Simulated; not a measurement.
# Ce2Rh4Si4, r2SCAN +U: a self-consistent calculation at fixed positions

Program: an electronic-structure code (development build), plane waves with its own PAW datasets. The cell is a known structure type with other elements put in, at an estimated volume. It was generated, and needn't be a real material.

## Input

Lengths are in Å, energies in eV and positions fractional. Keys for the starting density, mixing and convergence are left out.

```yaml
crystal:
  lattice:
    - [2.04129813, 6.12389537, -4.94361336]
    - [4.08259725, 0.0, 0.0]
    - [-2.04129813, 2.04129912, 4.94361336]
  atoms:
    - { symbol: Ce, position: [0.0, 0.0, 0.0] }
    - { symbol: Ce, position: [0.5, 0.0, 0.5] }
    - { symbol: Rh, position: [0.125, 0.25, 0.625] }
    - { symbol: Rh, position: [0.625, 0.25, 0.125] }
    - { symbol: Rh, position: [0.375, 0.75, 0.875] }
    - { symbol: Rh, position: [0.875, 0.75, 0.375] }
    - { symbol: Si, position: [0.310305, 0.37939, 0.069085] }
    - { symbol: Si, position: [0.810305, 0.37939, 0.569085] }
    - { symbol: Si, position: [0.189695, 0.62061, 0.430915] }
    - { symbol: Si, position: [0.689695, 0.62061, 0.930915] }
kpoints:
  mp_grid: { grid: [3, 5, 4], shift: [0.0, 0.0, 0.0] }
magnetization:
  spin_polarized: true
scf:
  occupations: { method: gaussian, width: 0.0166 }
hamiltonian:
  pseudopotentials: { kind: paw }
  xc: r2scan
  hubbard:
    projectors: all-electron-ortho-atomic
    sites: [{ species: Ce, l: f, u: 4.2, j: 0.8 }]
basis:
  ecutwfc: 500
```

## Result

- Free energy: -41407.0361 eV per cell, -4140.7036 eV per atom (its zero depends on the PAW datasets)
- Energy extrapolated to zero smearing: -41407.0359 eV per cell
- Valence electrons: 108
- k-points at the start of the run: 31
- Spin: collinear
- Total spin moment of the cell: about 2.3 μB

Electrons near each atom are the smooth valence density's integral over a sphere (radii in Å: Ce 1.40, Rh 1.40, Si 1.40). The spheres may overlap, only waves up to 11 Å⁻¹ are summed, and the values aren't ionic charges. The spin moments are the program's own, from other spheres that don't overlap.

| Atom | Electrons | Spin moment, μB |
|---|---|---|
| Ce 1 | 9.39 | 1.00 |
| Ce 2 | 9.39 | 1.00 |
| Rh 3 | 16.60 | 0.02 |
| Rh 4 | 16.60 | 0.02 |
| Rh 5 | 16.60 | 0.02 |
| Rh 6 | 16.60 | 0.02 |
| Si 7 | 3.92 | 0.00 |
| Si 8 | 3.92 | 0.00 |
| Si 9 | 3.92 | 0.00 |
| Si 10 | 3.92 | 0.00 |

Long-wave Fourier components of the smooth valence density, as its integral over the cell times exp(-iG·r), in electrons:

| h k l | d, Å | Re | Im |
|---|---|---|---|
| 1 0 -1 | 4.944 | -39.9 | 0.00 |
| 1 0 1 | 3.774 | 7.41 | 0.00 |
| 0 1 0 | 3.774 | 7.41 | 0.00 |
| 1 1 -1 | 3.774 | 7.41 | 0.00 |
| 2 0 0 | 3.774 | 7.41 | 0.00 |
| 2 1 0 | 2.887 | -29.2 | 0.00 |
| 1 -1 1 | 2.887 | -29.3 | 0.00 |
| 0 0 2 | 2.564 | 8.28 | 0.00 |
| 1 -1 -1 | 2.564 | 8.27 | 0.00 |
| 2 1 -2 | 2.564 | 8.25 | 0.00 |
| 3 0 -1 | 2.564 | 8.28 | 0.00 |
| 0 1 -2 | 2.493 | 42.0 | 0.00 |
| 1 1 1 | 2.493 | 42.1 | 0.00 |
| 2 -1 0 | 2.493 | 42.0 | 0.00 |

This state isn't known to be the ground state. An open f shell has many self-consistent states, and a run often ends in a higher one.
